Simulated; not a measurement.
# O2Na5SNi, r2SCAN: a self-consistent calculation at fixed positions

Program: an electronic-structure code (development build), plane waves with its own PAW datasets. The cell is a slab in vacuum. It was generated, and needn't be a real material.

## Input

Lengths are in Å, energies in eV and positions fractional. Keys for the starting density, mixing and convergence are left out.

```yaml
crystal:
  lattice:
    - [4.641195, 0.0, 0.0]
    - [0.016165, 4.453302, 0.0]
    - [0.0, 0.0, 23.14075355]
  atoms:
    - { symbol: O, position: [0.114352, 0.077833, 0.61666419] }
    - { symbol: O, position: [0.066932, 0.035738, 0.46834274] }
    - { symbol: Na, position: [0.109232, 0.570748, 0.63268266] }
    - { symbol: Na, position: [0.629516, 0.086541, 0.62858956] }
    - { symbol: Na, position: [0.055294, 0.52049, 0.45614237] }
    - { symbol: Na, position: [0.559593, 0.039168, 0.44870399] }
    - { symbol: S, position: [0.52645, 0.510582, 0.36731734] }
    - { symbol: Na, position: [0.017544, 0.011876, 0.37179368] }
    - { symbol: Ni, position: [0.086205, 0.061994, 0.53945581] }
kpoints:
  mp_grid: { grid: [4, 4, 1], shift: [0.0, 0.5, 0.0] }
magnetization:
  spin_polarized: false
scf:
  occupations: { method: fermi_dirac }
  lower_state_search: "off"
hamiltonian:
  pseudopotentials: { kind: paw }
  xc: r2scan
efield:
  axis: 3
  dipole_correction: true
basis:
  ecutwfc: 500
```

## Result

- Free energy: -15334.1033 eV per cell, -1703.7893 eV per atom (its zero depends on the PAW datasets)
- Energy extrapolated to zero smearing: -15333.9579 eV per cell
- Valence electrons: 81
- k-points at the start of the run: 8
- Spin: not polarised

Electrons near each atom are the smooth valence density's integral over a sphere (radii in Å: O 0.95, Na 1.40, S 1.32, Ni 1.38). The spheres may overlap, only waves up to 11 Å⁻¹ are summed, and the values aren't ionic charges.

| Atom | Electrons |
|---|---|
| O 1 | 5.66 |
| O 2 | 5.78 |
| Na 3 | 8.37 |
| Na 4 | 8.31 |
| Na 5 | 8.43 |
| Na 6 | 8.37 |
| S 7 | 5.14 |
| Na 8 | 8.24 |
| Ni 9 | 18.62 |

Long-wave Fourier components of the smooth valence density, as its integral over the cell times exp(-iG·r), in electrons:

| h k l | d, Å | Re | Im |
|---|---|---|---|
| 0 0 1 | 23.141 | -67.1 | 4.10 |
| 0 0 2 | 11.570 | 33.9 | -5.06 |
| 0 0 3 | 7.714 | -0.82 | 1.69 |
| 0 0 4 | 5.785 | -15.5 | 4.57 |
| 1 0 0 | 4.641 | 26.6 | -13.3 |
| 0 0 5 | 4.628 | 11.5 | -10.4 |
| 1 0 1 | 4.551 | -20.1 | 16.1 |
| 1 0 -1 | 4.551 | -27.6 | 8.23 |
| 0 1 0 | 4.453 | 27.3 | -11.6 |
| 0 1 1 | 4.373 | -21.8 | 13.3 |
| 0 1 -1 | 4.373 | -27.5 | 7.40 |
| 1 0 2 | 4.308 | 10.8 | -15.7 |
| 1 0 -2 | 4.308 | 22.9 | -2.73 |
| 0 1 2 | 4.156 | 13.0 | -12.7 |

This state isn't known to be the ground state.
